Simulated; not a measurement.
# O2Cs2Os, r2SCAN: a self-consistent calculation at fixed positions

Program: an electronic-structure code (development build), plane waves with its own PAW datasets. The cell is a known structure type with other elements put in, then strained and with its atoms displaced. It was generated, and needn't be a real material.

## Input

Lengths are in Å, energies in eV and positions fractional. Keys for the starting density, mixing and convergence are left out.

```yaml
crystal:
  lattice:
    - [5.784051, 0.003558, -0.024841]
    - [-2.888944, 5.005873, 0.04417]
    - [-0.023073, 0.034052, 5.148406]
  atoms:
    - { symbol: O, position: [0.997696, 0.001565, 0.382373] }
    - { symbol: O, position: [0.001232, 0.000385, 0.620798] }
    - { symbol: Cs, position: [0.327073, 0.665937, 0.262583] }
    - { symbol: Cs, position: [0.671045, 0.331882, 0.728753] }
    - { symbol: Os, position: [0.001497, 0.004872, 0.99645] }
kpoints:
  mp_grid: { grid: [4, 4, 4], shift: [0.0, 0.0, 0.0] }
magnetization:
  spin_polarized: false
scf:
  occupations: { method: methfessel_paxton, width: 0.0632 }
  lower_state_search: "off"
hamiltonian:
  pseudopotentials: { kind: paw }
  xc: r2scan
basis:
  ecutwfc: 500
```

## Result

- Free energy: -23899.2940 eV per cell, -4779.8588 eV per atom (its zero depends on the PAW datasets)
- Energy extrapolated to zero smearing: -23899.2937 eV per cell
- Valence electrons: 46
- k-points at the start of the run: 36
- Spin: not polarised

Electrons near each atom are the smooth valence density's integral over a sphere (radii in Å: O 0.95, Cs 1.40, Os 1.40). The spheres may overlap, only waves up to 11 Å⁻¹ are summed, and the values aren't ionic charges.

| Atom | Electrons |
|---|---|
| O 1 | 6.13 |
| O 2 | 6.15 |
| Cs 3 | 6.69 |
| Cs 4 | 6.69 |
| Os 5 | 14.87 |

Long-wave Fourier components of the smooth valence density, as its integral over the cell times exp(-iG·r), in electrons:

| h k l | d, Å | Re | Im |
|---|---|---|---|
| 0 0 1 | 5.148 | 4.36 | 0.33 |
| 1 0 0 | 5.011 | 18.3 | -0.12 |
| 0 1 0 | 5.007 | 17.9 | -0.51 |
| 1 -1 0 | 5.006 | 17.6 | 0.39 |
| 1 -1 -1 | 3.614 | -2.66 | 0.03 |
| 0 1 1 | 3.613 | 11.4 | 0.27 |
| 1 0 -1 | 3.593 | 11.3 | -0.60 |
| 1 0 1 | 3.589 | -2.80 | -0.04 |
| 0 1 -1 | 3.566 | -2.70 | -0.46 |
| 1 -1 1 | 3.564 | 11.1 | 0.67 |
| 1 1 0 | 2.893 | 22.3 | -0.29 |
| 2 -1 0 | 2.892 | 22.3 | 0.24 |
| 1 -2 0 | 2.890 | 22.3 | 0.53 |
| 0 0 2 | 2.574 | 4.38 | 0.16 |

This state isn't known to be the ground state.
